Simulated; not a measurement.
# Os2As4, PBE: a self-consistent calculation at fixed positions

Program: an electronic-structure code (development build), plane waves with its own PAW datasets. The cell is a known structure type with other elements put in, at an estimated volume. It was generated, and needn't be a real material.

## Input

Lengths are in Å, energies in eV and positions fractional. Keys for the starting density, mixing and convergence are left out.

```yaml
crystal:
  lattice:
    - [5.323565, 0.0, 0.0]
    - [0.0, 6.150114, 0.0]
    - [0.0, 0.0, 3.040766]
  atoms:
    - { symbol: Os, position: [0.0, 0.0, 0.0] }
    - { symbol: Os, position: [0.5, 0.5, 0.5] }
    - { symbol: As, position: [0.1614, 0.3725, 0.0] }
    - { symbol: As, position: [0.8386, 0.6275, 0.0] }
    - { symbol: As, position: [0.6614, 0.1275, 0.5] }
    - { symbol: As, position: [0.3386, 0.8725, 0.5] }
kpoints:
  mp_grid: { grid: [4, 3, 6], shift: [0.5, 0.5, 0.0] }
magnetization:
  spin_polarized: false
scf:
  occupations: { method: fermi_dirac }
  lower_state_search: "off"
hamiltonian:
  pseudopotentials: { kind: paw }
  xc: pbe
basis:
  ecutwfc: 420
```

## Result

- Free energy: -42194.5398 eV per cell, -7032.4233 eV per atom (its zero depends on the PAW datasets)
- Energy extrapolated to zero smearing: -42194.5380 eV per cell
- Valence electrons: 92
- k-points at the start of the run: 16
- Spin: not polarised

Electrons near each atom are the smooth valence density's integral over a sphere (radii in Å: Os 1.40, As 1.40). The spheres may overlap, only waves up to 11 Å⁻¹ are summed, and the values aren't ionic charges.

| Atom | Electrons |
|---|---|
| Os 1 | 15.15 |
| Os 2 | 15.15 |
| As 3 | 14.48 |
| As 4 | 14.48 |
| As 5 | 14.48 |
| As 6 | 14.48 |

Long-wave Fourier components of the smooth valence density, as its integral over the cell times exp(-iG·r), in electrons:

| h k l | d, Å | Re | Im |
|---|---|---|---|
| 1 1 0 | 4.025 | 5.84 | 0.00 |
| 1 -1 0 | 4.025 | 5.84 | 0.00 |
| 0 2 0 | 3.075 | 17.2 | 0.00 |
| 0 1 1 | 2.726 | -9.71 | 0.00 |
| 0 1 -1 | 2.726 | -9.71 | 0.00 |
| 1 2 0 | 2.663 | 31.1 | 0.00 |
| 1 -2 0 | 2.663 | -31.1 | 0.00 |
| 2 0 0 | 2.662 | -0.51 | 0.00 |
| 1 0 1 | 2.640 | 35.3 | 0.00 |
| 1 0 -1 | 2.640 | 35.3 | 0.00 |
| 2 1 0 | 2.443 | -22.2 | 0.00 |
| 2 -1 0 | 2.443 | 22.2 | 0.00 |
| 1 1 1 | 2.426 | -20.9 | 0.00 |
| 1 1 -1 | 2.426 | -20.9 | 0.00 |

This state isn't known to be the ground state.
